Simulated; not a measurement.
# OsMn3N, ωPBEh: a self-consistent calculation at fixed positions

Program: an electronic-structure code (development build), plane waves with its own PAW datasets. The cell is a known structure type with other elements put in, then strained and with its atoms displaced. It was generated, and needn't be a real material.

## Input

Lengths are in Å, energies in eV and positions fractional. Keys for the starting density, mixing and convergence are left out.

```yaml
crystal:
  lattice:
    - [4.047028, -0.061319, -0.034848]
    - [-0.061319, 4.106502, -0.030168]
    - [-0.034848, -0.030168, 4.061687]
  atoms:
    - { symbol: Os, position: [0.027948, 0.000364, 0.990032], spin: 2.0 }
    - { symbol: Mn, position: [0.964076, 0.525237, 0.445903], spin: -4.5 }
    - { symbol: Mn, position: [0.516918, 0.962664, 0.489746], spin: 4.5 }
    - { symbol: Mn, position: [0.540014, 0.509313, 0.985358], spin: 4.5 }
    - { symbol: "N", position: [0.518315, 0.438619, 0.504693] }
kpoints:
  mp_grid: { grid: [3, 3, 3], shift: [0, 0, 0] }
magnetization:
  spin_polarized: true
scf:
  occupations: { method: fermi_dirac }
hamiltonian:
  pseudopotentials: { kind: paw }
  xc: wpbeh
basis:
  ecutwfc: 420
```

## Result

The hybrid ran on the mesh above. Its free energy and density were then corrected to a 5×5×5 mesh, by adding the change that a PBE run showed between the two meshes.

- Free energy: -23454.3816 eV per cell, -4690.8763 eV per atom (its zero depends on the PAW datasets)
- Valence electrons: 66
- k-points at the start of the run: 14
- Spin: collinear
- Total spin moment of the cell: about 4.0 μB

Electrons near each atom are the smooth valence density's integral over a sphere (radii in Å: Os 1.40, Mn 1.40, N 1.02). The spheres may overlap, only waves up to 11 Å⁻¹ are summed, and the values aren't ionic charges. The spin moments are the program's own, from other spheres that don't overlap.

| Atom | Electrons | Spin moment, μB |
|---|---|---|
| Os 1 | 14.65 | 0.44 |
| Mn 2 | 14.72 | -3.26 |
| Mn 3 | 14.55 | 3.45 |
| Mn 4 | 14.55 | 3.49 |
| N 5 | 5.08 | -0.05 |

Long-wave Fourier components of the smooth valence density, as its integral over the cell times exp(-iG·r), in electrons:

| h k l | d, Å | Re | Im |
|---|---|---|---|
| 0 1 0 | 4.105 | -4.24 | 3.91 |
| 0 0 1 | 4.061 | -3.74 | -2.86 |
| 1 0 0 | 4.045 | -4.39 | 5.41 |
| 1 -1 0 | 2.926 | 2.57 | -5.57 |
| 0 1 -1 | 2.909 | 0.67 | -4.22 |
| 1 0 -1 | 2.891 | 2.16 | 0.54 |
| 0 1 1 | 2.865 | 1.91 | 0.21 |
| 1 0 1 | 2.841 | 3.39 | -5.66 |
| 1 1 0 | 2.839 | 1.15 | -5.59 |
| 1 -1 -1 | 2.376 | 29.3 | -5.85 |
| 1 -1 1 | 2.372 | 27.9 | 3.19 |
| 1 1 -1 | 2.352 | 28.9 | -7.53 |
| 1 1 1 | 2.302 | 28.3 | 1.82 |
| 0 2 0 | 2.052 | 28.7 | 1.74 |

This state isn't known to be the ground state.
